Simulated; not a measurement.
# Cd2P8, a composed functional: a self-consistent calculation at fixed positions

Program: an electronic-structure code (development build), plane waves with its own PAW datasets. The cell is strained, with displaced atoms. It was generated, and needn't be a real material.

## Input

Lengths are in Å, energies in eV and positions fractional. Keys for the starting density, mixing and convergence are left out.

```yaml
crystal:
  lattice:
    - [5.202677, 0.130264, -0.046056]
    - [0.128287, 5.425283, 0.013275]
    - [1.17818, 0.050478, 7.788118]
  atoms:
    - { symbol: Cd, position: [0.986941, 0.024747, 0.01033] }
    - { symbol: Cd, position: [0.038158, 0.452929, 0.515752] }
    - { symbol: P, position: [0.286771, 0.302542, 0.779377] }
    - { symbol: P, position: [0.752931, 0.815421, 0.750105] }
    - { symbol: P, position: [0.699762, 0.670366, 0.255692] }
    - { symbol: P, position: [0.299257, 0.222883, 0.250561] }
    - { symbol: P, position: [0.395542, 0.903625, 0.394748] }
    - { symbol: P, position: [0.557981, 0.399759, 0.113932] }
    - { symbol: P, position: [0.535981, 0.134505, 0.594619] }
    - { symbol: P, position: [0.406476, 0.613422, 0.910962] }
kpoints:
  mp_grid: { grid: [4, 4, 3], shift: [0.5, 0.0, 0.5] }
magnetization:
  spin_polarized: false
scf:
  occupations: { method: cold, width: 0.0342 }
  lower_state_search: "off"
hamiltonian:
  pseudopotentials: { kind: paw }
  xc: { exchange: r2scan, correlation: pbe }
basis:
  ecutwfc: 500
```

## Result

- Free energy: -22607.6790 eV per cell, -2260.7679 eV per atom (its zero depends on the PAW datasets)
- Energy extrapolated to zero smearing: -22607.6790 eV per cell
- Valence electrons: 80
- k-points at the start of the run: 24
- Spin: not polarised

Electrons near each atom are the smooth valence density's integral over a sphere (radii in Å: Cd 1.40, P 1.39). The spheres may overlap, only waves up to 11 Å⁻¹ are summed, and the values aren't ionic charges.

| Atom | Electrons |
|---|---|
| Cd 1 | 18.54 |
| Cd 2 | 18.58 |
| P 3 | 5.00 |
| P 4 | 4.36 |
| P 5 | 4.81 |
| P 6 | 5.19 |
| P 7 | 4.86 |
| P 8 | 5.38 |
| P 9 | 4.85 |
| P 10 | 4.75 |

Long-wave Fourier components of the smooth valence density, as its integral over the cell times exp(-iG·r), in electrons:

| h k l | d, Å | Re | Im |
|---|---|---|---|
| 0 0 1 | 7.798 | 0.60 | -0.22 |
| 0 1 0 | 5.420 | -0.61 | -8.65 |
| 1 0 0 | 5.147 | 18.7 | -4.52 |
| 1 0 1 | 4.603 | 0.86 | 7.06 |
| 0 1 1 | 4.462 | 24.3 | 1.08 |
| 0 1 -1 | 4.439 | 24.0 | 3.79 |
| 1 0 -1 | 4.042 | 0.02 | 2.69 |
| 0 0 2 | 3.899 | 23.0 | -3.98 |
| 1 1 0 | 3.824 | -6.06 | -0.83 |
| 1 -1 0 | 3.647 | 8.64 | 9.42 |
| 1 1 1 | 3.591 | 28.8 | -2.72 |
| 1 -1 1 | 3.432 | 26.8 | -4.60 |
| 1 0 2 | 3.342 | 31.1 | -6.95 |
| 1 1 -1 | 3.295 | 37.6 | 3.12 |

This state isn't known to be the ground state.
